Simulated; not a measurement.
# Ce2Pd6Si5, PBE: a self-consistent calculation at fixed positions

Program: an electronic-structure code (development build), plane waves with its own PAW datasets. The cell is a crystal's, with a point defect. It was generated, and needn't be a real material.

## Input

Lengths are in Å, energies in eV and positions fractional. Keys for the starting density, mixing and convergence are left out.

```yaml
crystal:
  lattice:
    - [3.873753, -0.013428, 0.004074]
    - [1.96426, -8.011634, 0.182522]
    - [-0.007521, 0.163389, -6.946793]
  atoms:
    - { symbol: Ce, position: [0.04061, 0.923764, 0.72615] }
    - { symbol: Ce, position: [0.982202, 0.00541, 0.254898] }
    - { symbol: Pd, position: [0.137885, 0.63854, 0.436031] }
    - { symbol: Pd, position: [0.832867, 0.342805, 0.918836] }
    - { symbol: Pd, position: [0.79944, 0.362847, 0.572308] }
    - { symbol: Pd, position: [0.104795, 0.634501, 0.073043] }
    - { symbol: Pd, position: [0.604801, 0.675893, 0.774717] }
    - { symbol: Pd, position: [0.365712, 0.31021, 0.235947] }
    - { symbol: Si, position: [0.537225, 0.83755, 0.448109] }
    - { symbol: Si, position: [0.573937, 0.907974, 0.030086] }
    - { symbol: Si, position: [0.378936, 0.141396, 0.52228] }
    - { symbol: Si, position: [0.277425, 0.488237, 0.790671] }
    - { symbol: Si, position: [0.693015, 0.490602, 0.259019] }
kpoints:
  mp_grid: { grid: [5, 3, 3], shift: [0.5, 0.0, 0.5] }
magnetization:
  spin_polarized: false
scf:
  occupations: { method: fermi_dirac }
  lower_state_search: "off"
hamiltonian:
  pseudopotentials: { kind: paw }
  xc: pbe
basis:
  ecutwfc: 420
```

## Result

- Free energy: -58170.9300 eV per cell, -4474.6869 eV per atom (its zero depends on the PAW datasets)
- Energy extrapolated to zero smearing: -58170.7534 eV per cell
- Valence electrons: 152
- k-points at the start of the run: 23
- Spin: not polarised

Electrons near each atom are the smooth valence density's integral over a sphere (radii in Å: Ce 1.40, Pd 1.40, Si 1.40). The spheres may overlap, only waves up to 11 Å⁻¹ are summed, and the values aren't ionic charges.

| Atom | Electrons |
|---|---|
| Ce 1 | 9.63 |
| Ce 2 | 9.74 |
| Pd 3 | 17.56 |
| Pd 4 | 17.47 |
| Pd 5 | 17.54 |
| Pd 6 | 17.55 |
| Pd 7 | 17.68 |
| Pd 8 | 17.53 |
| Si 9 | 3.76 |
| Si 10 | 3.62 |
| Si 11 | 3.52 |
| Si 12 | 3.94 |
| Si 13 | 3.80 |

Long-wave Fourier components of the smooth valence density, as its integral over the cell times exp(-iG·r), in electrons:

| h k l | d, Å | Re | Im |
|---|---|---|---|
| 0 1 0 | 7.998 | -36.4 | 4.09 |
| 0 0 1 | 6.941 | -0.96 | -0.02 |
| 0 1 -1 | 5.366 | 6.89 | 3.33 |
| 0 1 1 | 5.127 | -12.2 | -2.57 |
| 0 2 0 | 3.999 | -16.0 | 4.85 |
| 1 1 0 | 3.771 | 14.4 | 2.89 |
| 1 0 0 | 3.759 | 17.4 | 3.16 |
| 0 2 -1 | 3.536 | 4.36 | 1.92 |
| 0 0 2 | 3.471 | -3.29 | 1.10 |
| 0 2 1 | 3.398 | -9.76 | -3.34 |
| 1 1 -1 | 3.331 | -44.8 | -8.55 |
| 1 0 1 | 3.318 | -28.5 | -1.63 |
| 1 1 1 | 3.296 | 35.5 | 7.87 |
| 1 0 -1 | 3.293 | 30.7 | 5.84 |

This state isn't known to be the ground state.
